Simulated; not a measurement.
# Fe2O6Bi2, r2SCAN +U: a self-consistent calculation at fixed positions

Program: an electronic-structure code (development build), plane waves with its own PAW datasets. The cell matches entry 1531017 of the Crystallography Open Database, at 1.031 times its volume per atom.

## Input

Lengths are in Å, energies in eV and positions fractional. Keys for the starting density, mixing and convergence are left out.

```yaml
crystal:
  lattice:
    - [3.99278361, 0.0, 0.0]
    - [0.05574944, 7.98536516, 0.0]
    - [0.02787472, 0.02768276, 3.99259165]
  atoms:
    - { symbol: Fe, position: [0.5, 0.25, 0.5], spin: 4.0 }
    - { symbol: Fe, position: [0.5, 0.75, 0.5], spin: -4.0 }
    - { symbol: O, position: [0.0, 0.25, 0.5] }
    - { symbol: O, position: [0.0, 0.75, 0.5] }
    - { symbol: O, position: [0.5, 0.0, 0.5] }
    - { symbol: O, position: [0.5, 0.5, 0.5] }
    - { symbol: O, position: [0.5, 0.25, 0.0] }
    - { symbol: O, position: [0.5, 0.75, 0.0] }
    - { symbol: Bi, position: [0.0, 0.0, 0.0] }
    - { symbol: Bi, position: [0.0, 0.5, 0.0] }
kpoints:
  mp_grid: { grid: [5, 3, 5], shift: [0.5, 0.0, 0.5] }
magnetization:
  spin_polarized: true
scf:
  occupations: { method: gaussian, width: 0.1134 }
hamiltonian:
  pseudopotentials: { kind: paw }
  xc: r2scan
  hubbard:
    projectors: all-electron-ortho-atomic
    sites: [{ species: Fe, l: d, u_eff: 2.26 }]
basis:
  ecutwfc: 500
```

## Result

- Free energy: -37200.0499 eV per cell, -3720.0050 eV per atom (its zero depends on the PAW datasets)
- Energy extrapolated to zero smearing: -37200.0469 eV per cell
- Valence electrons: 98
- k-points at the start of the run: 24
- Spin: collinear
- Total spin moment of the cell: about 0.0 μB

Electrons near each atom are the smooth valence density's integral over a sphere (radii in Å: Fe 1.40, O 0.95, Bi 1.40). The spheres may overlap, only waves up to 11 Å⁻¹ are summed, and the values aren't ionic charges. The spin moments are the program's own, from other spheres that don't overlap.

| Atom | Electrons | Spin moment, μB |
|---|---|---|
| Fe 1 | 15.90 | 3.99 |
| Fe 2 | 15.90 | -3.99 |
| O 3 | 5.68 | 0.18 |
| O 4 | 5.68 | -0.18 |
| O 5 | 5.67 | 0.00 |
| O 6 | 5.67 | 0.00 |
| O 7 | 5.68 | 0.18 |
| O 8 | 5.68 | -0.18 |
| Bi 9 | 12.28 | 0.00 |
| Bi 10 | 12.28 | 0.00 |

Long-wave Fourier components of the smooth valence density, as the integral over the cell of the density times exp(-iG·r), in electrons:

| h k l | d, Å | Re | Im |
|---|---|---|---|
| 0 0 1 | 3.993 | -16.1 | 0.00 |
| 1 0 0 | 3.993 | -16.1 | 0.00 |
| 0 2 0 | 3.993 | -16.0 | 0.00 |
| 1 0 1 | 2.833 | 27.4 | 0.00 |
| 0 2 1 | 2.833 | 27.4 | 0.00 |
| 1 2 0 | 2.833 | 27.4 | 0.00 |
| 1 0 -1 | 2.813 | 27.3 | 0.00 |
| 1 -2 0 | 2.813 | 27.3 | 0.00 |
| 0 2 -1 | 2.813 | 27.3 | 0.00 |
| 1 2 1 | 2.321 | 14.4 | 0.00 |
| 1 2 -1 | 2.300 | 14.1 | 0.00 |
| 1 -2 -1 | 2.300 | 14.1 | 0.00 |
| 1 -2 1 | 2.300 | 14.1 | 0.00 |
| 0 0 2 | 1.996 | 43.6 | 0.00 |

This state isn't known to be the ground state.
